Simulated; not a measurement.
# O6Ba2MoAg, PBEsol: a self-consistent calculation at fixed positions

Program: an electronic-structure code (development build), plane waves with its own PAW datasets. The cell is a known structure type with other elements put in, then strained and with its atoms displaced. It was generated, and needn't be a real material.

## Input

Lengths are in Å, energies in eV and positions fractional. Keys for the starting density, mixing and convergence are left out.

```yaml
crystal:
  lattice:
    - [-0.078024, 4.14787, 3.950347]
    - [4.004849, -0.004358, 3.876681]
    - [4.060788, 4.130144, -0.060298]
  atoms:
    - { symbol: O, position: [0.734459, 0.226652, 0.269232] }
    - { symbol: O, position: [0.238333, 0.719706, 0.285431] }
    - { symbol: O, position: [0.262328, 0.752754, 0.733251] }
    - { symbol: O, position: [0.76049, 0.265565, 0.718452] }
    - { symbol: O, position: [0.229487, 0.240965, 0.768789] }
    - { symbol: O, position: [0.697195, 0.729865, 0.267494] }
    - { symbol: Ba, position: [0.235523, 0.260774, 0.208082] }
    - { symbol: Ba, position: [0.760404, 0.756145, 0.754224] }
    - { symbol: Mo, position: [0.462999, 0.533622, 0.503815] }
    - { symbol: Ag, position: [0.995523, 0.039162, 0.983322] }
kpoints:
  mp_grid: { grid: [4, 4, 4], shift: [0.5, 0.0, 0.0] }
magnetization:
  spin_polarized: false
scf:
  occupations: { method: fermi_dirac, width: 0.0281 }
  lower_state_search: "off"
hamiltonian:
  pseudopotentials: { kind: paw }
  xc: pbesol
basis:
  ecutwfc: 420
```

## Result

- Free energy: -27512.5244 eV per cell, -2751.2524 eV per atom (its zero depends on the PAW datasets)
- Energy extrapolated to zero smearing: -27512.5190 eV per cell
- Valence electrons: 89
- k-points at the start of the run: 32
- Spin: not polarised

Electrons near each atom are the smooth valence density's integral over a sphere (radii in Å: O 0.95, Ba 1.40, Mo 1.40, Ag 1.40). The spheres may overlap, only waves up to 11 Å⁻¹ are summed, and the values aren't ionic charges.

| Atom | Electrons |
|---|---|
| O 1 | 5.65 |
| O 2 | 5.72 |
| O 3 | 5.73 |
| O 4 | 5.64 |
| O 5 | 5.85 |
| O 6 | 5.81 |
| Ba 7 | 7.43 |
| Ba 8 | 7.42 |
| Mo 9 | 14.04 |
| Ag 10 | 19.08 |

Long-wave Fourier components of the smooth valence density, as its integral over the cell times exp(-iG·r), in electrons:

| h k l | d, Å | Re | Im |
|---|---|---|---|
| 1 0 0 | 4.742 | 5.27 | -2.12 |
| 0 0 1 | 4.716 | 3.50 | 2.17 |
| 0 1 0 | 4.625 | 3.84 | -1.87 |
| 1 1 1 | 4.620 | 1.84 | -2.27 |
| 1 0 1 | 4.141 | 24.1 | 3.89 |
| 0 1 1 | 4.070 | 23.8 | -5.50 |
| 1 1 0 | 3.942 | 24.0 | -4.47 |
| 1 -1 0 | 2.910 | 15.9 | 8.95 |
| 1 1 2 | 2.895 | 16.6 | 0.92 |
| 1 0 -1 | 2.880 | 17.1 | -2.74 |
| 2 1 1 | 2.860 | 17.2 | -2.12 |
| 0 1 -1 | 2.851 | 16.2 | -8.14 |
| 1 2 1 | 2.785 | 15.7 | -8.41 |
| 2 0 1 | 2.495 | 2.33 | -1.72 |

This state isn't known to be the ground state.
